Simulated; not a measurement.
# Gd2Er6Fe, PBE +U: a self-consistent calculation at fixed positions

Program: an electronic-structure code (development build), plane waves with its own PAW datasets. The cell is a known structure type with other elements put in, at an estimated volume. It was generated, and needn't be a real material.

## Input

Lengths are in Å, energies in eV and positions fractional. Keys for the starting density, mixing and convergence are left out.

```yaml
crystal:
  lattice:
    - [8.07152768, 0.0, 0.0]
    - [-4.03576334, 6.99014928, 0.0]
    - [0.0, 0.0, 4.09051396]
  atoms:
    - { symbol: Gd, position: [0.6667, 0.3333, 0.5], spin: 7.0 }
    - { symbol: Gd, position: [0.3333, 0.6667, 0.5], spin: 7.0 }
    - { symbol: Er, position: [0.76253, 0.0, 0.5], spin: 3.0 }
    - { symbol: Er, position: [0.23747, 0.23747, 0.5], spin: 3.0 }
    - { symbol: Er, position: [0.0, 0.76253, 0.5], spin: 3.0 }
    - { symbol: Er, position: [0.40123, 0.0, 0.0], spin: 3.0 }
    - { symbol: Er, position: [0.59877, 0.59877, 0.0], spin: 3.0 }
    - { symbol: Er, position: [0.0, 0.40123, 0.0], spin: 3.0 }
    - { symbol: Fe, position: [0.0, 0.0, 0.0], spin: 4.0 }
kpoints:
  mp_grid: { grid: [3, 3, 5], shift: [0.0, 0.0, 0.0] }
magnetization:
  spin_polarized: true
scf:
  occupations: { method: fermi_dirac }
hamiltonian:
  pseudopotentials: { kind: paw }
  xc: pbe
  hubbard:
    projectors: atomic
    sites:
      - { species: Er, l: f, u_eff: 3.41 }
      - { species: Fe, l: d, u_eff: 3.56 }
      - { species: Gd, l: f, u_eff: 3.17 }
basis:
  ecutwfc: 420
```

## Result

- Free energy: -95660.6224 eV per cell, -10628.9580 eV per atom (its zero depends on the PAW datasets)
- Energy extrapolated to zero smearing: -95660.3151 eV per cell
- Valence electrons: 184
- k-points at the start of the run: 23 (the crystal's symmetry wasn't imposed)
- Spin: collinear
- Total spin moment of the cell: about 35.1 μB

Electrons near each atom are the smooth valence density's integral over a sphere (radii in Å: Gd 1.40, Er 1.40, Fe 1.40). The spheres may overlap, only waves up to 11 Å⁻¹ are summed, and the values aren't ionic charges. The spin moments are the program's own, from other spheres that don't overlap.

| Atom | Electrons | Spin moment, μB |
|---|---|---|
| Gd 1 | 15.99 | 7.36 |
| Gd 2 | 15.99 | 7.36 |
| Er 3 | 20.03 | 2.75 |
| Er 4 | 20.03 | 2.75 |
| Er 5 | 20.03 | 2.75 |
| Er 6 | 19.95 | 2.85 |
| Er 7 | 19.95 | 2.85 |
| Er 8 | 19.95 | 2.85 |
| Fe 9 | 15.55 | 2.60 |

Long-wave Fourier components of the smooth valence density, as its integral over the cell times exp(-iG·r), in electrons:

| h k l | d, Å | Re | Im |
|---|---|---|---|
| 0 1 0 | 6.990 | 9.57 | 0.00 |
| 1 0 0 | 6.990 | 9.57 | 0.00 |
| 1 -1 0 | 6.990 | 9.56 | 0.00 |
| 0 0 1 | 4.090 | -12.8 | 0.02 |
| 1 1 0 | 4.036 | 2.73 | -4.59 |
| 1 -2 0 | 4.036 | 2.73 | -4.59 |
| 2 -1 0 | 4.036 | 2.73 | 4.59 |
| 0 1 1 | 3.530 | -4.15 | 0.01 |
| 0 1 -1 | 3.530 | -4.15 | -0.01 |
| 1 0 1 | 3.530 | -4.15 | 0.01 |
| 1 0 -1 | 3.530 | -4.15 | -0.01 |
| 1 -1 1 | 3.530 | -4.14 | 0.01 |
| 1 -1 -1 | 3.530 | -4.14 | -0.01 |
| 0 2 0 | 3.495 | 11.3 | 0.00 |

A later search on this cell and these settings reached a state 6.0 meV per atom lower, so the state above isn't the ground state. An open f shell has many self-consistent states, and a run often ends in a higher one.
